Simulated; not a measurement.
# Ni2Ga4Sm2, PBE: a self-consistent calculation at fixed positions

Program: an electronic-structure code (development build), plane waves with its own PAW datasets. The cell is a known structure type with other elements put in, then strained and with its atoms displaced. It was generated, and needn't be a real material.

## Input

Lengths are in Å, energies in eV and positions fractional. Keys for the starting density, mixing and convergence are left out.

```yaml
crystal:
  lattice:
    - [4.142732, 0.04736, -0.077455]
    - [1.972149, -8.418228, -0.128162]
    - [0.076365, -0.04209, -4.052505]
  atoms:
    - { symbol: Ni, position: [0.461058, 0.149058, 0.544608], spin: 2.0 }
    - { symbol: Ni, position: [0.642962, 0.831723, 0.521232], spin: 2.0 }
    - { symbol: Ga, position: [0.040364, 0.006198, 0.436796] }
    - { symbol: Sm, position: [0.117803, 0.718347, 0.977656], spin: 5.0 }
    - { symbol: Sm, position: [0.86376, 0.261812, 0.998743], spin: 5.0 }
    - { symbol: Ga, position: [0.322893, 0.422265, 0.529024] }
    - { symbol: Ga, position: [0.679486, 0.567535, 0.506935] }
    - { symbol: Ga, position: [0.490119, 0.012268, 0.029084] }
kpoints:
  mp_grid: { grid: [5, 2, 5], shift: [0.0, 0.0, 0.5] }
magnetization:
  spin_polarized: true
scf:
  occupations: { method: fermi_dirac, width: 0.0332 }
hamiltonian:
  pseudopotentials: { kind: paw }
  xc: pbe
basis:
  ecutwfc: 420
```

## Result

- Free energy: -43303.0671 eV per cell, -5412.8834 eV per atom (its zero depends on the PAW datasets)
- Energy extrapolated to zero smearing: -43303.0234 eV per cell
- Valence electrons: 120
- k-points at the start of the run: 26
- Spin: collinear
- Total spin moment of the cell: about 11.5 μB

Electrons near each atom are the smooth valence density's integral over a sphere (radii in Å: Ni 1.38, Ga 1.40, Sm 1.40). The spheres may overlap, only waves up to 11 Å⁻¹ are summed, and the values aren't ionic charges. The spin moments are the program's own, from other spheres that don't overlap.

| Atom | Electrons | Spin moment, μB |
|---|---|---|
| Ni 1 | 18.03 | -0.01 |
| Ni 2 | 17.84 | -0.04 |
| Ga 3 | 12.38 | 0.01 |
| Sm 4 | 13.81 | 5.43 |
| Sm 5 | 13.83 | 5.41 |
| Ga 6 | 12.42 | 0.00 |
| Ga 7 | 12.47 | 0.00 |
| Ga 8 | 12.43 | 0.00 |

Long-wave Fourier components of the smooth valence density, as its integral over the cell times exp(-iG·r), in electrons:

| h k l | d, Å | Re | Im |
|---|---|---|---|
| 0 1 0 | 8.439 | 17.3 | -1.26 |
| 0 2 0 | 4.219 | -0.44 | -5.94 |
| 0 0 1 | 4.050 | -28.1 | 4.36 |
| 1 0 0 | 4.043 | -18.4 | 5.98 |
| 1 1 0 | 3.999 | -14.0 | 6.11 |
| 0 1 1 | 3.682 | 0.72 | -6.15 |
| 0 1 -1 | 3.621 | -0.58 | 3.08 |
| 1 -1 0 | 3.373 | -0.43 | -3.93 |
| 1 2 0 | 3.297 | -12.2 | -3.89 |
| 0 2 1 | 2.954 | -15.0 | -9.53 |
| 1 0 1 | 2.908 | 23.8 | -11.7 |
| 1 1 1 | 2.907 | 11.4 | -8.03 |
| 0 2 -1 | 2.891 | -16.4 | 4.70 |
| 1 0 -1 | 2.817 | 22.5 | 1.19 |

This state isn't known to be the ground state. An open f shell has many self-consistent states, and a run often ends in a higher one.
